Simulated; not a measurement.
# Y2O4NiCu, PBEsol: a self-consistent calculation at fixed positions

Program: an electronic-structure code (development build), plane waves with its own PAW datasets. The cell is a crystal's, with a point defect. It was generated, and needn't be a real material.

## Input

Lengths are in Å, energies in eV and positions fractional. Keys for the starting density, mixing and convergence are left out.

```yaml
crystal:
  lattice:
    - [1.782003, 3.067839, -0.019511]
    - [-1.755311, 3.052428, -0.013987]
    - [-0.017799, -0.062321, 11.409929]
  atoms:
    - { symbol: "Y", position: [0.954282, 0.099302, 0.999852] }
    - { symbol: "Y", position: [0.008958, 0.952311, 0.496385] }
    - { symbol: O, position: [0.280975, 0.344192, 0.075498] }
    - { symbol: O, position: [0.645415, 0.703524, 0.568934] }
    - { symbol: O, position: [0.274162, 0.390889, 0.392696] }
    - { symbol: O, position: [0.72263, 0.664528, 0.903883] }
    - { symbol: Ni, position: [0.359685, 0.338188, 0.23613] }
    - { symbol: Cu, position: [0.719395, 0.695758, 0.742601] }
kpoints:
  mp_grid: { grid: [6, 6, 2], shift: [0.5, 0.5, 0.0] }
magnetization:
  spin_polarized: false
scf:
  occupations: { method: cold, width: 0.1236 }
  lower_state_search: "off"
hamiltonian:
  pseudopotentials: { kind: paw }
  xc: pbesol
total_charge: 1
basis:
  ecutwfc: 420
```

## Result

- Free energy: -22241.7780 eV per cell, -2780.2223 eV per atom (its zero depends on the PAW datasets)
- Energy extrapolated to zero smearing: -22241.7741 eV per cell
- Valence electrons: 82
- k-points at the start of the run: 36
- Spin: not polarised

Electrons near each atom are the smooth valence density's integral over a sphere (radii in Å: Y 1.40, O 0.95, Ni 1.38, Cu 1.40). The spheres may overlap, only waves up to 11 Å⁻¹ are summed, and the values aren't ionic charges.

| Atom | Electrons |
|---|---|
| Y 1 | 9.29 |
| Y 2 | 9.18 |
| O 3 | 5.75 |
| O 4 | 5.71 |
| O 5 | 5.66 |
| O 6 | 5.68 |
| Ni 7 | 17.69 |
| Cu 8 | 18.52 |

Long-wave Fourier components of the smooth valence density, as its integral over the cell times exp(-iG·r), in electrons:

| h k l | d, Å | Re | Im |
|---|---|---|---|
| 0 0 1 | 11.409 | 0.81 | 0.29 |
| 0 0 2 | 5.705 | -6.20 | -2.10 |
| 0 0 3 | 3.803 | -1.24 | -1.51 |
| 1 0 0 | 3.074 | -5.99 | 4.24 |
| 1 1 0 | 3.060 | -18.3 | 5.40 |
| 0 1 0 | 3.051 | -12.2 | 2.30 |
| 1 0 -1 | 2.974 | 34.0 | -4.66 |
| 1 1 -1 | 2.964 | -28.3 | 7.58 |
| 1 0 1 | 2.962 | -32.3 | 4.97 |
| 0 1 -1 | 2.950 | 30.8 | -11.6 |
| 1 1 1 | 2.947 | 25.5 | -9.09 |
| 0 1 1 | 2.945 | -33.5 | -4.49 |
| 0 0 4 | 2.852 | 27.2 | 3.93 |
| 1 0 -2 | 2.715 | 18.4 | -5.57 |

This state isn't known to be the ground state.
